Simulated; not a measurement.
# Li4Se8Ga4, BLYP: a self-consistent calculation at fixed positions

Program: an electronic-structure code (development build), plane waves with its own PAW datasets. The cell is a slab in vacuum. It was generated, and needn't be a real material.

## Input

Lengths are in Å, energies in eV and positions fractional. Keys for the starting density, mixing and convergence are left out.

```yaml
crystal:
  lattice:
    - [6.867257, 0.0, 0.0]
    - [0.019795, -8.084757, 0.0]
    - [0.0, 0.0, 18.136352]
  atoms:
    - { symbol: Li, position: [0.596395, 0.907589, 0.11325] }
    - { symbol: Li, position: [0.440648, 0.134313, 0.30166] }
    - { symbol: Li, position: [0.91034, 0.408791, 0.293206] }
    - { symbol: Li, position: [0.103066, 0.631931, 0.10817] }
    - { symbol: Se, position: [0.10496, 0.628432, 0.258983] }
    - { symbol: Se, position: [0.906436, 0.390732, 0.075292] }
    - { symbol: Se, position: [0.400513, 0.155771, 0.073522] }
    - { symbol: Se, position: [0.592331, 0.885995, 0.254433] }
    - { symbol: Se, position: [0.954126, 0.882139, 0.063029] }
    - { symbol: Se, position: [0.075039, 0.144786, 0.256976] }
    - { symbol: Se, position: [0.59773, 0.407161, 0.257024] }
    - { symbol: Se, position: [0.432218, 0.619876, 0.073686] }
    - { symbol: Ga, position: [0.946877, 0.88297, 0.29692] }
    - { symbol: Ga, position: [0.06398, 0.139414, 0.110361] }
    - { symbol: Ga, position: [0.5945, 0.393842, 0.111202] }
    - { symbol: Ga, position: [0.430874, 0.65729, 0.295726] }
kpoints:
  mp_grid: { grid: [3, 3, 1], shift: [0.5, 0.0, 0.0] }
magnetization:
  spin_polarized: false
scf:
  occupations: { method: fermi_dirac }
  lower_state_search: "off"
hamiltonian:
  pseudopotentials: { kind: paw }
  xc: blyp
basis:
  ecutwfc: 420
```

## Result

- Free energy: -59843.6232 eV per cell, -3740.2264 eV per atom (its zero depends on the PAW datasets)
- Energy extrapolated to zero smearing: -59843.5181 eV per cell
- Valence electrons: 192
- k-points at the start of the run: 5
- Spin: not polarised

Electrons near each atom are the smooth valence density's integral over a sphere (radii in Å: Li 1.40, Se 1.40, Ga 1.40). The spheres may overlap, only waves up to 11 Å⁻¹ are summed, and the values aren't ionic charges.

| Atom | Electrons |
|---|---|
| Li 1 | 2.71 |
| Li 2 | 2.67 |
| Li 3 | 3.05 |
| Li 4 | 2.95 |
| Se 5 | 15.09 |
| Se 6 | 15.15 |
| Se 7 | 15.04 |
| Se 8 | 15.11 |
| Se 9 | 14.98 |
| Se 10 | 15.04 |
| Se 11 | 15.10 |
| Se 12 | 15.07 |
| Ga 13 | 11.91 |
| Ga 14 | 12.09 |
| Ga 15 | 12.34 |
| Ga 16 | 12.10 |

Long-wave Fourier components of the smooth valence density, as its integral over the cell times exp(-iG·r), in electrons:

| h k l | d, Å | Re | Im |
|---|---|---|---|
| 0 0 1 | 18.136 | 69.7 | -141 |
| 0 0 2 | 9.068 | -42.4 | -55.5 |
| 0 1 0 | 8.085 | -5.00 | 0.47 |
| 0 1 1 | 7.384 | 1.07 | -11.6 |
| 0 1 -1 | 7.384 | -8.35 | -18.9 |
| 1 0 0 | 6.867 | 2.67 | -0.27 |
| 1 0 1 | 6.422 | 1.91 | -1.15 |
| 1 0 -1 | 6.422 | 1.34 | 0.63 |
| 0 0 3 | 6.045 | 28.0 | -5.12 |
| 0 1 2 | 6.035 | -22.2 | -9.22 |
| 0 1 -2 | 6.035 | 22.6 | -19.5 |
| 1 0 2 | 5.475 | 2.06 | -1.12 |
| 1 0 -2 | 5.475 | 1.13 | -1.42 |
| 1 1 0 | 5.240 | 28.3 | -7.79 |

This state isn't known to be the ground state.
